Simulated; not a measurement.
# Sr10Si6, r2SCAN: a self-consistent calculation at fixed positions

Program: an electronic-structure code (development build), plane waves with its own PAW datasets. The cell matches entry 7221364 of the Crystallography Open Database, at 0.978 times its volume per atom.

## Input

Lengths are in Å, energies in eV and positions fractional. Keys for the starting density, mixing and convergence are left out.

```yaml
crystal:
  lattice:
    - [-3.9979208, 3.9979208, 7.78639124]
    - [3.9979208, -3.9979208, 7.78639124]
    - [3.9979208, 3.9979208, -7.78639124]
  atoms:
    - { symbol: Sr, position: [0.007, 0.007, 0.0] }
    - { symbol: Sr, position: [0.507, 0.507, 0.0] }
    - { symbol: Si, position: [0.891, 0.391, 0.282] }
    - { symbol: Si, position: [0.391, 0.109, 0.5] }
    - { symbol: Si, position: [0.109, 0.609, 0.718] }
    - { symbol: Si, position: [0.609, 0.891, 0.5] }
    - { symbol: Sr, position: [0.819, 0.319, 0.852] }
    - { symbol: Sr, position: [0.319, 0.467, 0.5] }
    - { symbol: Sr, position: [0.467, 0.967, 0.148] }
    - { symbol: Sr, position: [0.967, 0.819, 0.5] }
    - { symbol: Si, position: [0.25, 0.25, 0.0] }
    - { symbol: Si, position: [0.75, 0.75, 0.0] }
    - { symbol: Sr, position: [0.533, 0.033, 0.852] }
    - { symbol: Sr, position: [0.033, 0.181, 0.5] }
    - { symbol: Sr, position: [0.181, 0.681, 0.148] }
    - { symbol: Sr, position: [0.681, 0.533, 0.5] }
kpoints:
  mp_grid: { grid: [3, 3, 3], shift: [0.5, 0.5, 0.5] }
magnetization:
  spin_polarized: false
scf:
  occupations: { method: fermi_dirac, width: 0.1208 }
  lower_state_search: "off"
hamiltonian:
  pseudopotentials: { kind: paw }
  xc: r2scan
basis:
  ecutwfc: 500
```

## Result

- Free energy: -39393.3078 eV per cell, -2462.0817 eV per atom (its zero depends on the PAW datasets)
- Energy extrapolated to zero smearing: -39393.1577 eV per cell
- Valence electrons: 124
- k-points at the start of the run: 6
- Spin: not polarised

Electrons near each atom are the smooth valence density's integral over a sphere (radii in Å: Sr 1.40, Si 1.40). The spheres may overlap, only waves up to 11 Å⁻¹ are summed, and the values aren't ionic charges.

| Atom | Electrons |
|---|---|
| Sr 1 | 8.07 |
| Sr 2 | 8.07 |
| Si 3 | 3.28 |
| Si 4 | 3.28 |
| Si 5 | 3.28 |
| Si 6 | 3.28 |
| Sr 7 | 8.04 |
| Sr 8 | 8.04 |
| Sr 9 | 8.04 |
| Sr 10 | 8.04 |
| Si 11 | 3.05 |
| Si 12 | 3.05 |
| Sr 13 | 8.03 |
| Sr 14 | 8.03 |
| Sr 15 | 8.03 |
| Sr 16 | 8.03 |

Long-wave Fourier components of the smooth valence density, as its integral over the cell times exp(-iG·r), in electrons:

| h k l | d, Å | Re | Im |
|---|---|---|---|
| 1 1 -1 | 7.786 | 8.70 | -1.52 |
| 0 0 1 | 5.654 | 2.07 | 0.00 |
| 1 -1 0 | 5.654 | 2.07 | 0.00 |
| 1 1 0 | 4.575 | 4.66 | -1.18 |
| 0 2 -1 | 4.575 | 4.66 | -1.18 |
| 1 1 -2 | 4.575 | 4.66 | -1.18 |
| 2 0 -1 | 4.575 | 4.66 | -1.18 |
| 1 -1 1 | 3.998 | -11.4 | 0.00 |
| 1 -1 -1 | 3.998 | -11.4 | 0.00 |
| 2 2 -2 | 3.893 | -19.5 | -2.08 |
| 0 2 0 | 3.557 | 14.8 | -0.98 |
| 0 2 -2 | 3.557 | 14.8 | -0.98 |
| 2 0 0 | 3.557 | 14.8 | -0.98 |
| 2 0 -2 | 3.557 | 14.8 | -0.98 |

This state isn't known to be the ground state.
